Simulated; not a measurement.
# Al2Nd2Ga2Ca2N2, PBE: a self-consistent calculation at fixed positions

Program: an electronic-structure code (development build), plane waves with its own PAW datasets. The cell is a stack of two films. It was generated, and needn't be a real material.

## Input

Lengths are in Å, energies in eV and positions fractional. Keys for the starting density, mixing and convergence are left out.

```yaml
crystal:
  lattice:
    - [3.70226, 0.001251, 0.010944]
    - [-0.001251, -3.696505, 0.004343]
    - [0.046383, -0.018407, 15.697489]
  atoms:
    - { symbol: Al, position: [0.887291, 0.832976, 0.070239] }
    - { symbol: Al, position: [0.878103, 0.809353, 0.312078] }
    - { symbol: Nd, position: [0.361477, 0.369677, 0.178565] }
    - { symbol: Nd, position: [0.340584, 0.341969, 0.438692] }
    - { symbol: Ga, position: [0.888236, 0.883794, 0.794195] }
    - { symbol: Ga, position: [0.421879, 0.369306, 0.71428] }
    - { symbol: Ca, position: [0.899787, 0.864319, 0.582245] }
    - { symbol: Ca, position: [0.385833, 0.41243, 0.923754] }
    - { symbol: "N", position: [0.894889, 0.884647, 0.904312] }
    - { symbol: "N", position: [0.390719, 0.356246, 0.596169] }
kpoints:
  mp_grid: { grid: [5, 5, 2], shift: [0.5, 0.0, 0.0] }
magnetization:
  spin_polarized: false
scf:
  occupations: { method: fermi_dirac }
  lower_state_search: "off"
hamiltonian:
  pseudopotentials: { kind: paw }
  xc: pbe
basis:
  ecutwfc: 420
```

## Result

- Free energy: -27705.5446 eV per cell, -2770.5545 eV per atom (its zero depends on the PAW datasets)
- Energy extrapolated to zero smearing: -27704.9275 eV per cell
- Valence electrons: 90
- k-points at the start of the run: 26
- Spin: not polarised

Electrons near each atom are the smooth valence density's integral over a sphere (radii in Å: Al 1.40, Nd 1.40, Ga 1.40, Ca 1.40, N 1.02). The spheres may overlap, only waves up to 11 Å⁻¹ are summed, and the values aren't ionic charges.

| Atom | Electrons |
|---|---|
| Al 1 | 1.85 |
| Al 2 | 1.87 |
| Nd 3 | 11.57 |
| Nd 4 | 11.58 |
| Ga 5 | 12.55 |
| Ga 6 | 12.27 |
| Ca 7 | 8.49 |
| Ca 8 | 8.43 |
| N 9 | 4.85 |
| N 10 | 4.79 |

Long-wave Fourier components of the smooth valence density, as its integral over the cell times exp(-iG·r), in electrons:

| h k l | d, Å | Re | Im |
|---|---|---|---|
| 0 0 1 | 15.697 | -4.33 | 18.5 |
| 0 0 2 | 7.849 | -7.21 | -0.44 |
| 0 0 3 | 5.232 | -12.8 | -0.30 |
| 0 0 4 | 3.924 | -2.70 | 14.1 |
| 1 0 0 | 3.702 | -8.94 | -10.6 |
| 0 1 0 | 3.696 | -9.36 | -10.6 |
| 1 0 1 | 3.608 | -6.28 | 8.06 |
| 0 1 1 | 3.600 | -5.08 | 11.4 |
| 1 0 -1 | 3.599 | 11.0 | -0.77 |
| 0 1 -1 | 3.596 | 7.74 | -1.47 |
| 1 0 2 | 3.356 | -1.96 | 3.17 |
| 0 1 2 | 3.347 | -5.50 | 4.77 |
| 0 1 -2 | 3.341 | 4.15 | -4.69 |
| 1 0 -2 | 3.341 | 4.65 | -8.62 |

This state isn't known to be the ground state.
